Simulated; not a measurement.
# Sr2Se2O6, a composed functional: a self-consistent calculation at fixed positions

Program: an electronic-structure code (development build), plane waves with its own PAW datasets. The cell is strained, with displaced atoms. It was generated, and needn't be a real material.

## Input

Lengths are in Å, energies in eV and positions fractional. Keys for the starting density, mixing and convergence are left out.

```yaml
crystal:
  lattice:
    - [6.547929, -0.089129, -0.147329]
    - [-0.07427, 5.151986, -0.071965]
    - [-1.424436, -0.037782, 4.250017]
  atoms:
    - { symbol: Sr, position: [0.690499, 0.249695, 0.324696] }
    - { symbol: Sr, position: [0.301792, 0.738069, 0.617814] }
    - { symbol: Se, position: [0.185598, 0.254031, 0.094559] }
    - { symbol: Se, position: [0.842759, 0.746729, 0.915608] }
    - { symbol: O, position: [0.125743, 0.249379, 0.685] }
    - { symbol: O, position: [0.885307, 0.748163, 0.305641] }
    - { symbol: O, position: [0.323702, 0.479507, 0.178193] }
    - { symbol: O, position: [0.68078, 0.002842, 0.83896] }
    - { symbol: O, position: [0.643634, 0.543619, 0.830788] }
    - { symbol: O, position: [0.332029, 0.007821, 0.152256] }
kpoints:
  mp_grid: { grid: [3, 4, 4], shift: [0.5, 0.5, 0.0] }
magnetization:
  spin_polarized: false
scf:
  occupations: { method: fermi_dirac }
  lower_state_search: "off"
hamiltonian:
  pseudopotentials: { kind: paw }
  xc: { exchange: r2scan, correlation: pbe }
basis:
  ecutwfc: 500
```

## Result

- Free energy: -21477.8705 eV per cell, -2147.7870 eV per atom (its zero depends on the PAW datasets)
- Energy extrapolated to zero smearing: -21477.8705 eV per cell
- Valence electrons: 88
- k-points at the start of the run: 24
- Spin: not polarised

Electrons near each atom are the smooth valence density's integral over a sphere (radii in Å: Sr 1.40, Se 1.40, O 0.95). The spheres may overlap, only waves up to 11 Å⁻¹ are summed, and the values aren't ionic charges.

| Atom | Electrons |
|---|---|
| Sr 1 | 8.03 |
| Sr 2 | 8.07 |
| Se 3 | 18.71 |
| Se 4 | 17.51 |
| O 5 | 5.78 |
| O 6 | 5.85 |
| O 7 | 6.35 |
| O 8 | 5.87 |
| O 9 | 6.00 |
| O 10 | 6.00 |

Long-wave Fourier components of the smooth valence density, as the integral over the cell of the density times exp(-iG·r), in electrons:

| h k l | d, Å | Re | Im |
|---|---|---|---|
| 1 0 0 | 6.159 | 5.05 | -2.02 |
| 0 1 0 | 5.149 | -0.87 | 0.34 |
| 0 0 1 | 4.216 | 20.4 | -2.10 |
| 1 0 -1 | 4.208 | 15.8 | 0.86 |
| 1 -1 0 | 4.021 | 19.4 | -0.62 |
| 1 1 0 | 3.883 | -18.3 | 3.24 |
| 0 1 -1 | 3.308 | 13.9 | -0.90 |
| 1 1 -1 | 3.264 | -25.4 | 1.00 |
| 1 -1 -1 | 3.252 | 24.8 | -3.28 |
| 0 1 1 | 3.218 | -11.9 | -0.42 |
| 2 0 0 | 3.079 | -27.4 | 1.22 |
| 1 0 1 | 3.032 | -7.50 | 1.44 |
| 2 0 -1 | 3.023 | -17.8 | -1.43 |
| 2 -1 0 | 2.685 | 27.3 | -2.77 |

This state isn't known to be the ground state.
